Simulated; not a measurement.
# Pt4Na2, r2SCAN: a self-consistent calculation at fixed positions

Program: an electronic-structure code (development build), plane waves with its own PAW datasets. The cell is strained, with displaced atoms. It was generated, and needn't be a real material.

## Input

Lengths are in Å, energies in eV and positions fractional. Keys for the starting density, mixing and convergence are left out.

```yaml
crystal:
  lattice:
    - [0.066472, 3.458414, 3.666769]
    - [3.796625, 0.015034, 3.718207]
    - [3.884107, 3.597335, -0.072449]
  atoms:
    - { symbol: Pt, position: [0.429335, 0.535419, 0.518419] }
    - { symbol: Pt, position: [0.002658, 0.492642, 0.492075] }
    - { symbol: Pt, position: [0.499063, 0.550976, 0.936417] }
    - { symbol: Pt, position: [0.511535, 0.024757, 0.51741] }
    - { symbol: Na, position: [0.08111, 0.139743, 0.115657] }
    - { symbol: Na, position: [0.8682, 0.89966, 0.842563] }
kpoints:
  mp_grid: { grid: [4, 4, 4], shift: [0.0, 0.0, 0.5] }
magnetization:
  spin_polarized: false
scf:
  occupations: { method: gaussian, width: 0.0376 }
  lower_state_search: "off"
hamiltonian:
  pseudopotentials: { kind: paw }
  xc: r2scan
basis:
  ecutwfc: 500
```

## Result

- Free energy: -53124.8213 eV per cell, -8854.1369 eV per atom (its zero depends on the PAW datasets)
- Energy extrapolated to zero smearing: -53124.8200 eV per cell
- Valence electrons: 90
- k-points at the start of the run: 32
- Spin: not polarised

Electrons near each atom are the smooth valence density's integral over a sphere (radii in Å: Pt 1.40, Na 1.40). The spheres may overlap, only waves up to 11 Å⁻¹ are summed, and the values aren't ionic charges.

| Atom | Electrons |
|---|---|
| Pt 1 | 17.37 |
| Pt 2 | 17.38 |
| Pt 3 | 17.33 |
| Pt 4 | 17.39 |
| Na 5 | 8.47 |
| Na 6 | 8.52 |

Long-wave Fourier components of the smooth valence density, as its integral over the cell times exp(-iG·r), in electrons:

| h k l | d, Å | Re | Im |
|---|---|---|---|
| 0 0 1 | 4.366 | -19.1 | 9.20 |
| 1 1 1 | 4.250 | 17.2 | -5.42 |
| 0 1 0 | 4.229 | -15.8 | 3.26 |
| 1 0 0 | 4.145 | -14.4 | -3.31 |
| 0 1 1 | 3.804 | -0.90 | -0.70 |
| 1 1 0 | 3.727 | 1.52 | 1.46 |
| 1 0 1 | 3.517 | 0.76 | -3.36 |
| 1 0 -1 | 2.668 | 11.6 | 10.2 |
| 1 2 1 | 2.656 | -13.2 | -5.16 |
| 1 1 2 | 2.638 | -11.9 | 3.59 |
| 0 1 -1 | 2.602 | 14.1 | 2.52 |
| 1 -1 0 | 2.530 | 9.24 | 11.7 |
| 2 1 1 | 2.515 | -11.8 | 4.15 |
| 0 1 2 | 2.311 | -24.0 | -5.63 |

This state isn't known to be the ground state.
